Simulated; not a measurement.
# Fe4As4S4, LDA: a self-consistent calculation at fixed positions

Program: an electronic-structure code (development build), plane waves with its own PAW datasets. The cell is strained, with displaced atoms. It was generated, and needn't be a real material.

## Input

Lengths are in Å, energies in eV and positions fractional. Keys for the starting density, mixing and convergence are left out.

```yaml
crystal:
  lattice:
    - [5.747404, -0.11814, -0.028828]
    - [-0.116627, 5.761133, 0.150379]
    - [-2.214105, 0.187081, 5.421036]
  atoms:
    - { symbol: Fe, position: [0.229324, 0.969667, 0.283792], spin: 4.0 }
    - { symbol: Fe, position: [0.736505, 0.989188, 0.714128], spin: 4.0 }
    - { symbol: Fe, position: [0.260198, 0.550445, 0.786223], spin: 4.0 }
    - { symbol: Fe, position: [0.727155, 0.497822, 0.209742], spin: 4.0 }
    - { symbol: As, position: [0.163926, 0.374647, 0.371689] }
    - { symbol: As, position: [0.853203, 0.620384, 0.610851] }
    - { symbol: As, position: [0.147853, 0.099587, 0.872152] }
    - { symbol: As, position: [0.815149, 0.851727, 0.168317] }
    - { symbol: S, position: [0.321274, 0.616342, 0.16536] }
    - { symbol: S, position: [0.637685, 0.352098, 0.8317] }
    - { symbol: S, position: [0.388324, 0.865844, 0.696631] }
    - { symbol: S, position: [0.644238, 0.126441, 0.351706] }
kpoints:
  mp_grid: { grid: [4, 3, 4], shift: [0.5, 0.0, 0.0] }
magnetization:
  spin_polarized: true
scf:
  occupations: { method: fermi_dirac, width: 0.0712 }
hamiltonian:
  pseudopotentials: { kind: paw }
  xc: lda
basis:
  ecutwfc: 420
```

## Result

- Free energy: -40256.5625 eV per cell, -3354.7135 eV per atom (its zero depends on the PAW datasets)
- Energy extrapolated to zero smearing: -40256.5067 eV per cell
- Valence electrons: 148
- k-points at the start of the run: 24
- Spin: collinear, with every site's spin moment under 0.01 μB

Electrons near each atom are the smooth valence density's integral over a sphere (radii in Å: Fe 1.40, As 1.40, S 1.32). The spheres may overlap, only waves up to 11 Å⁻¹ are summed, and the values aren't ionic charges.

| Atom | Electrons |
|---|---|
| Fe 1 | 16.18 |
| Fe 2 | 16.61 |
| Fe 3 | 16.53 |
| Fe 4 | 16.48 |
| As 5 | 14.24 |
| As 6 | 14.30 |
| As 7 | 14.13 |
| As 8 | 14.44 |
| S 9 | 5.60 |
| S 10 | 5.33 |
| S 11 | 5.77 |
| S 12 | 5.51 |

Long-wave Fourier components of the smooth valence density, as its integral over the cell times exp(-iG·r), in electrons:

| h k l | d, Å | Re | Im |
|---|---|---|---|
| 0 1 0 | 5.752 | 0.20 | 10.1 |
| 0 0 1 | 5.404 | -2.62 | -2.25 |
| 1 0 0 | 5.309 | 13.9 | 0.69 |
| 1 0 -1 | 4.816 | -5.16 | -0.48 |
| 0 1 1 | 4.045 | 5.03 | 2.68 |
| 1 -1 0 | 3.937 | 14.9 | -0.59 |
| 1 1 0 | 3.867 | -11.9 | 0.60 |
| 0 1 -1 | 3.840 | 6.31 | -2.55 |
| 1 -1 -1 | 3.812 | 36.3 | 6.63 |
| 1 1 -1 | 3.584 | 38.4 | -6.76 |
| 1 0 1 | 3.222 | -0.70 | -3.96 |
| 1 0 -2 | 2.896 | -41.8 | -3.96 |
| 0 2 0 | 2.876 | 41.7 | -0.79 |
| 2 0 -1 | 2.852 | 3.94 | -9.76 |

This state isn't known to be the ground state.
